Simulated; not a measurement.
# Ga4La2, PBE: a self-consistent calculation at fixed positions

Program: an electronic-structure code (development build), plane waves with its own PAW datasets. The cell is a known structure type with other elements put in, then strained and with its atoms displaced. It was generated, and needn't be a real material.

## Input

Lengths are in Å, energies in eV and positions fractional. Keys for the starting density, mixing and convergence are left out.

```yaml
crystal:
  lattice:
    - [-0.003985, 3.954668, 4.081313]
    - [4.082838, 0.099778, 3.97755]
    - [4.178211, 3.946277, 0.004405]
  atoms:
    - { symbol: Ga, position: [0.605742, 0.64496, 0.630861] }
    - { symbol: Ga, position: [0.140026, 0.616561, 0.602903] }
    - { symbol: Ga, position: [0.631869, 0.601303, 0.136144] }
    - { symbol: Ga, position: [0.591995, 0.142372, 0.64936] }
    - { symbol: La, position: [0.973578, 0.010604, 5.8e-05] }
    - { symbol: La, position: [0.244642, 0.254021, 0.234387] }
kpoints:
  mp_grid: { grid: [4, 4, 4], shift: [0.5, 0.5, 0.5] }
magnetization:
  spin_polarized: false
scf:
  occupations: { method: fermi_dirac, width: 0.015 }
  lower_state_search: "off"
hamiltonian:
  pseudopotentials: { kind: paw }
  xc: pbe
basis:
  ecutwfc: 420
```

## Result

- Free energy: -27635.5003 eV per cell, -4605.9167 eV per atom (its zero depends on the PAW datasets)
- Energy extrapolated to zero smearing: -27635.4982 eV per cell
- Valence electrons: 74
- k-points at the start of the run: 32
- Spin: not polarised

Electrons near each atom are the smooth valence density's integral over a sphere (radii in Å: Ga 1.40, La 1.40). The spheres may overlap, only waves up to 11 Å⁻¹ are summed, and the values aren't ionic charges.

| Atom | Electrons |
|---|---|
| Ga 1 | 11.98 |
| Ga 2 | 12.02 |
| Ga 3 | 12.01 |
| Ga 4 | 12.04 |
| La 5 | 8.30 |
| La 6 | 8.32 |

Long-wave Fourier components of the smooth valence density, as its integral over the cell times exp(-iG·r), in electrons:

| h k l | d, Å | Re | Im |
|---|---|---|---|
| 1 0 0 | 4.682 | -11.2 | 6.63 |
| 1 1 1 | 4.679 | -8.39 | -8.81 |
| 0 0 1 | 4.665 | -7.89 | 8.33 |
| 0 1 0 | 4.523 | -10.1 | 6.65 |
| 0 1 1 | 4.131 | 2.21 | -0.96 |
| 1 1 0 | 4.025 | 0.42 | 0.53 |
| 1 0 1 | 3.899 | 2.10 | 0.18 |
| 1 0 -1 | 2.919 | 6.99 | 6.80 |
| 1 1 2 | 2.869 | 6.71 | 2.35 |
| 1 2 1 | 2.848 | 7.09 | 6.28 |
| 2 1 1 | 2.840 | 6.83 | 1.96 |
| 1 -1 0 | 2.803 | 6.89 | 0.02 |
| 0 1 -1 | 2.763 | 6.77 | -4.45 |
| 0 1 2 | 2.498 | 10.8 | 17.2 |

This state isn't known to be the ground state.
